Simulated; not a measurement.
# Sc6La, r2SCAN: a self-consistent calculation at fixed positions

Program: an electronic-structure code (development build), plane waves with its own PAW datasets. The cell is a crystal's, with a point defect. It was generated, and needn't be a real material.

## Input

Lengths are in Å, energies in eV and positions fractional. Keys for the starting density, mixing and convergence are left out.

```yaml
crystal:
  lattice:
    - [5.852327, -0.089867, -0.162373]
    - [-0.089867, 5.729576, 0.127684]
    - [-0.162373, 0.127684, 5.828374]
  atoms:
    - { symbol: Sc, position: [0.254244, 0.988408, 0.501601] }
    - { symbol: Sc, position: [0.517787, 0.761019, 0.008998] }
    - { symbol: Sc, position: [0.755328, 0.035696, 0.493887] }
    - { symbol: Sc, position: [0.509999, 0.238793, 0.002326] }
    - { symbol: Sc, position: [0.014543, 0.47401, 0.755357] }
    - { symbol: Sc, position: [0.01516, 0.482216, 0.229021] }
    - { symbol: La, position: [0.507858, 0.514922, 0.507719] }
kpoints:
  mp_grid: { grid: [3, 3, 3], shift: [0.5, 0.0, 0.5] }
magnetization:
  spin_polarized: false
scf:
  occupations: { method: fermi_dirac }
  lower_state_search: "off"
hamiltonian:
  pseudopotentials: { kind: paw }
  xc: r2scan
basis:
  ecutwfc: 500
```

## Result

- Free energy: -19105.0323 eV per cell, -2729.2903 eV per atom (its zero depends on the PAW datasets)
- Energy extrapolated to zero smearing: -19104.8308 eV per cell
- Valence electrons: 77
- k-points at the start of the run: 14
- Spin: not polarised

Electrons near each atom are the smooth valence density's integral over a sphere (radii in Å: Sc 1.40, La 1.40). The spheres may overlap, only waves up to 11 Å⁻¹ are summed, and the values aren't ionic charges.

| Atom | Electrons |
|---|---|
| Sc 1 | 9.45 |
| Sc 2 | 9.47 |
| Sc 3 | 9.48 |
| Sc 4 | 9.48 |
| Sc 5 | 9.46 |
| Sc 6 | 9.45 |
| La 7 | 8.44 |

Long-wave Fourier components of the smooth valence density, as its integral over the cell times exp(-iG·r), in electrons:

| h k l | d, Å | Re | Im |
|---|---|---|---|
| 1 0 0 | 5.844 | -8.19 | 0.30 |
| 0 0 1 | 5.818 | -6.70 | -0.45 |
| 0 1 0 | 5.724 | -6.89 | -3.16 |
| 1 0 -1 | 4.240 | -8.72 | 0.65 |
| 0 1 1 | 4.170 | -8.93 | -0.12 |
| 1 -1 0 | 4.150 | -12.2 | 3.84 |
| 1 1 0 | 4.030 | -8.61 | -1.66 |
| 1 0 1 | 4.015 | -7.78 | 1.26 |
| 0 1 -1 | 3.995 | -10.1 | 0.99 |
| 1 -1 -1 | 3.496 | -4.76 | -0.16 |
| 1 1 -1 | 3.325 | -9.16 | 0.79 |
| 1 1 1 | 3.302 | -8.20 | 1.16 |
| 1 -1 1 | 3.272 | -3.70 | 0.41 |
| 2 0 0 | 2.922 | 15.8 | -4.02 |

This state isn't known to be the ground state.
